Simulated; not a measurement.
# HgCa, r2SCAN with spin-orbit coupling: a self-consistent calculation at fixed positions

Program: an electronic-structure code (development build), plane waves with its own PAW datasets. The cell is a known structure type with other elements put in, then strained and with its atoms displaced. It was generated, and needn't be a real material.

## Input

Lengths are in Å, energies in eV and positions fractional. Keys for the starting density, mixing and convergence are left out.

```yaml
crystal:
  lattice:
    - [3.773668, -0.007281, 0.025715]
    - [-0.007281, 3.838123, 0.006359]
    - [0.025715, 0.006359, 3.789606]
  atoms:
    - { symbol: Hg, position: [0.481257, 0.52606, 0.45522] }
    - { symbol: Ca, position: [0.011632, 0.017128, 0.995513] }
kpoints:
  mp_grid: { grid: [5, 5, 5], shift: [0.0, 0.5, 0.5] }
magnetization:
  noncollinear: true
  spin_orbit: true
scf:
  occupations: { method: fermi_dirac }
hamiltonian:
  pseudopotentials: { kind: paw_fr }
  xc: r2scan
basis:
  ecutwfc: 500
```

## Result

- Free energy: -15625.2990 eV per cell, -7812.6495 eV per atom (its zero depends on the PAW datasets)
- Energy extrapolated to zero smearing: -15625.2815 eV per cell
- Valence electrons: 30
- k-points at the start of the run: 63
- Spin: spinor wavefunctions, with every site's spin moment under 0.01 μB

Electrons near each atom are the smooth valence density's integral over a sphere (radii in Å: Hg 1.40, Ca 1.40). The spheres may overlap, only waves up to 11 Å⁻¹ are summed, and the values aren't ionic charges.

| Atom | Electrons |
|---|---|
| Hg 1 | 18.63 |
| Ca 2 | 8.37 |

Long-wave Fourier components of the smooth valence density, as its integral over the cell times exp(-iG·r), in electrons:

| h k l | d, Å | Re | Im |
|---|---|---|---|
| 0 1 0 | 3.838 | -8.08 | 1.72 |
| 0 0 1 | 3.789 | -7.61 | -3.94 |
| 1 0 0 | 3.773 | -8.06 | -2.22 |
| 0 1 1 | 2.701 | 16.3 | 0.93 |
| 1 -1 0 | 2.696 | 15.9 | 3.32 |
| 1 0 1 | 2.692 | 15.4 | 4.16 |
| 0 1 -1 | 2.692 | 15.2 | -5.55 |
| 1 1 0 | 2.686 | 16.2 | -1.42 |
| 1 0 -1 | 2.656 | 15.9 | -2.32 |
| 1 -1 1 | 2.204 | -3.34 | -4.47 |
| 1 1 1 | 2.204 | -4.51 | -2.70 |
| 1 -1 -1 | 2.189 | -4.66 | 0.02 |
| 1 1 -1 | 2.179 | -4.26 | 1.96 |
| 0 2 0 | 1.919 | 10.1 | -3.04 |

This state isn't known to be the ground state.
